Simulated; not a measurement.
# AgO2Fe, LDA: a self-consistent calculation at fixed positions

Program: an electronic-structure code (development build), plane waves with its own PAW datasets. The cell is strained, with displaced atoms. It was generated, and needn't be a real material.

## Input

Lengths are in Å, energies in eV and positions fractional. Keys for the starting density, mixing and convergence are left out.

```yaml
crystal:
  lattice:
    - [3.085791, -0.053459, -0.00208]
    - [-1.589192, 2.526356, 0.033993]
    - [-1.56257, 0.937519, 6.289582]
  atoms:
    - { symbol: Ag, position: [0.969093, 0.987838, 0.997435] }
    - { symbol: O, position: [0.15729, 0.922353, 0.315379] }
    - { symbol: O, position: [0.909164, 0.087716, 0.666064] }
    - { symbol: Fe, position: [0.462218, 0.434861, 0.50152] }
kpoints:
  mp_grid: { grid: [7, 7, 3], shift: [0.0, 0.0, 0.5] }
magnetization:
  spin_polarized: true
  magnetic_field: 7.46
scf:
  occupations: { method: fermi_dirac }
hamiltonian:
  pseudopotentials: { kind: paw }
  xc: lda
basis:
  ecutwfc: 420
```

## Result

- Free energy: -12986.2514 eV per cell, -3246.5628 eV per atom (its zero depends on the PAW datasets)
- Energy extrapolated to zero smearing: -12986.1871 eV per cell
- Valence electrons: 47
- k-points at the start of the run: 74
- Spin: collinear
- Total spin moment of the cell: about 3.7 μB

Electrons near each atom are the smooth valence density's integral over a sphere (radii in Å: Ag 1.40, O 0.95, Fe 1.40). The spheres may overlap, only waves up to 11 Å⁻¹ are summed, and the values aren't ionic charges. The spin moments are the program's own, from other spheres that don't overlap.

| Atom | Electrons | Spin moment, μB |
|---|---|---|
| Ag 1 | 18.20 | 0.02 |
| O 2 | 5.63 | 0.18 |
| O 3 | 5.65 | 0.18 |
| Fe 4 | 16.07 | 2.90 |

Long-wave Fourier components of the smooth valence density, as its integral over the cell times exp(-iG·r), in electrons:

| h k l | d, Å | Re | Im |
|---|---|---|---|
| 0 0 1 | 6.276 | -2.49 | 0.11 |
| 0 0 2 | 3.138 | 19.2 | -0.42 |
| 1 -1 -1 | 2.646 | 6.76 | 1.44 |
| 1 0 0 | 2.564 | 6.33 | -1.45 |
| 1 -1 0 | 2.557 | 23.0 | -0.82 |
| 1 0 -1 | 2.483 | 22.5 | 3.72 |
| 0 1 0 | 2.468 | 8.02 | -3.38 |
| 0 1 1 | 2.430 | 19.9 | 4.82 |
| 1 -1 -2 | 2.335 | 13.1 | 1.35 |
| 1 0 1 | 2.277 | 12.2 | 5.19 |
| 0 1 -1 | 2.183 | 12.1 | 4.77 |
| 1 -1 1 | 2.162 | -6.06 | 3.63 |
| 1 0 -2 | 2.118 | -5.64 | 1.22 |
| 0 1 2 | 2.106 | -5.00 | -2.87 |

This state isn't known to be the ground state.
